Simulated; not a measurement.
# SbMg2, a composed functional: a self-consistent calculation at fixed positions

Program: an electronic-structure code (development build), plane waves with its own PAW datasets. The cell is a known structure type with other elements put in, at an estimated volume. It was generated, and needn't be a real material.

## Input

Lengths are in Å, energies in eV and positions fractional. Keys for the starting density, mixing and convergence are left out.

```yaml
crystal:
  lattice:
    - [0.0, 3.467873, 3.467873]
    - [3.467873, 0.0, 3.467873]
    - [3.467873, 3.467873, 0.0]
  atoms:
    - { symbol: Sb, position: [0.0, 0.0, 0.0] }
    - { symbol: Mg, position: [0.25, 0.25, 0.25] }
    - { symbol: Mg, position: [0.75, 0.75, 0.75] }
kpoints:
  mp_grid: { grid: [5, 5, 5], shift: [0.0, 0.0, 0.0] }
magnetization:
  spin_polarized: false
scf:
  occupations: { method: methfessel_paxton, width: 0.0122 }
  lower_state_search: "off"
hamiltonian:
  pseudopotentials: { kind: paw }
  xc: { exchange: { rpbe: 0.83, pbe: 0.17 }, correlation: pbe }
basis:
  ecutwfc: 420
```

## Result

- Free energy: -10344.5354 eV per cell, -3448.1785 eV per atom (its zero depends on the PAW datasets)
- Energy extrapolated to zero smearing: -10344.5353 eV per cell
- Valence electrons: 35
- k-points at the start of the run: 10
- Spin: not polarised

Electrons near each atom are the smooth valence density's integral over a sphere (radii in Å: Sb 1.40, Mg 1.40). The spheres may overlap, only waves up to 11 Å⁻¹ are summed, and the values aren't ionic charges.

| Atom | Electrons |
|---|---|
| Sb 1 | 13.18 |
| Mg 2 | 8.80 |
| Mg 3 | 8.80 |

Long-wave Fourier components of the smooth valence density, as its integral over the cell times exp(-iG·r), in electrons:

| h k l | d, Å | Re | Im |
|---|---|---|---|
| 0 1 0 | 4.004 | 10.9 | 0.00 |
| 1 0 0 | 4.004 | 10.9 | 0.00 |
| 1 1 1 | 4.004 | 10.9 | 0.00 |
| 0 0 1 | 4.004 | 10.9 | 0.00 |
| 0 1 1 | 3.468 | -5.00 | 0.00 |
| 1 0 1 | 3.468 | -5.00 | 0.00 |
| 1 1 0 | 3.468 | -5.00 | 0.00 |
| 0 1 -1 | 2.452 | 20.2 | 0.00 |
| 1 0 -1 | 2.452 | 20.2 | 0.00 |
| 1 1 2 | 2.452 | 20.2 | 0.00 |
| 1 2 1 | 2.452 | 20.2 | 0.00 |
| 1 -1 0 | 2.452 | 20.2 | 0.00 |
| 2 1 1 | 2.452 | 20.2 | 0.00 |
| 0 1 2 | 2.091 | 6.07 | 0.00 |

This state isn't known to be the ground state.
